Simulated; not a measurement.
# Mn12Lu, r2SCAN: a self-consistent calculation at fixed positions

Program: an electronic-structure code (development build), plane waves with its own PAW datasets. The cell is a known structure type with other elements put in, at an estimated volume. It was generated, and needn't be a real material.

## Input

Lengths are in Å, energies in eV and positions fractional. Keys for the starting density, mixing and convergence are left out.

```yaml
crystal:
  lattice:
    - [0.0, 0.0, 4.681262]
    - [4.217086, -4.217086, 2.340631]
    - [4.217086, 4.217086, -2.340631]
  atoms:
    - { symbol: Mn, position: [0.0, 0.36, 0.36] }
    - { symbol: Mn, position: [0.36, 0.64, 0.36] }
    - { symbol: Mn, position: [0.0, 0.64, 0.64] }
    - { symbol: Mn, position: [0.64, 0.36, 0.64] }
    - { symbol: Mn, position: [0.5, 0.0, 0.5] }
    - { symbol: Mn, position: [0.5, 0.5, 0.0] }
    - { symbol: Mn, position: [0.0, 0.0, 0.5] }
    - { symbol: Mn, position: [0.0, 0.5, 0.0] }
    - { symbol: Mn, position: [0.5, 0.78, 0.78] }
    - { symbol: Mn, position: [0.28, 0.22, 0.78] }
    - { symbol: Mn, position: [0.5, 0.22, 0.22] }
    - { symbol: Mn, position: [0.72, 0.78, 0.22] }
    - { symbol: Lu, position: [0.0, 0.0, 0.0] }
kpoints:
  mp_grid: { grid: [5, 3, 3], shift: [0.5, 0.0, 0.0] }
magnetization:
  spin_polarized: false
scf:
  occupations: { method: fermi_dirac }
  lower_state_search: "off"
hamiltonian:
  pseudopotentials: { kind: paw }
  xc: r2scan
basis:
  ecutwfc: 500
```

## Result

- Free energy: -61585.3269 eV per cell, -4737.3328 eV per atom (its zero depends on the PAW datasets)
- Energy extrapolated to zero smearing: -61585.0038 eV per cell
- Valence electrons: 205
- k-points at the start of the run: 16
- Spin: not polarised

Electrons near each atom are the smooth valence density's integral over a sphere (radii in Å: Mn 1.40, Lu 1.40). The spheres may overlap, only waves up to 11 Å⁻¹ are summed, and the values aren't ionic charges.

| Atom | Electrons |
|---|---|
| Mn 1 | 14.78 |
| Mn 2 | 14.78 |
| Mn 3 | 14.78 |
| Mn 4 | 14.78 |
| Mn 5 | 15.16 |
| Mn 6 | 15.16 |
| Mn 7 | 15.16 |
| Mn 8 | 15.16 |
| Mn 9 | 14.94 |
| Mn 10 | 14.94 |
| Mn 11 | 14.94 |
| Mn 12 | 14.94 |
| Lu 13 | 22.96 |

Long-wave Fourier components of the smooth valence density, as its integral over the cell times exp(-iG·r), in electrons:

| h k l | d, Å | Re | Im |
|---|---|---|---|
| 0 0 1 | 5.964 | -2.02 | 0.00 |
| 0 1 0 | 5.964 | -2.02 | 0.00 |
| 0 1 1 | 4.217 | -7.28 | 0.00 |
| 0 1 -1 | 4.217 | -7.28 | 0.00 |
| 1 0 0 | 4.093 | -0.09 | 0.00 |
| 1 0 -1 | 4.093 | -0.09 | 0.00 |
| 1 1 0 | 4.093 | -0.09 | 0.00 |
| 1 1 -1 | 4.093 | -0.09 | 0.00 |
| 0 0 2 | 2.982 | 12.3 | 0.00 |
| 0 2 0 | 2.982 | 12.3 | 0.00 |
| 1 0 1 | 2.937 | 15.3 | 0.00 |
| 1 0 -2 | 2.937 | 15.3 | 0.00 |
| 1 1 1 | 2.937 | 15.3 | 0.00 |
| 1 1 -2 | 2.937 | 15.3 | 0.00 |

This state isn't known to be the ground state.
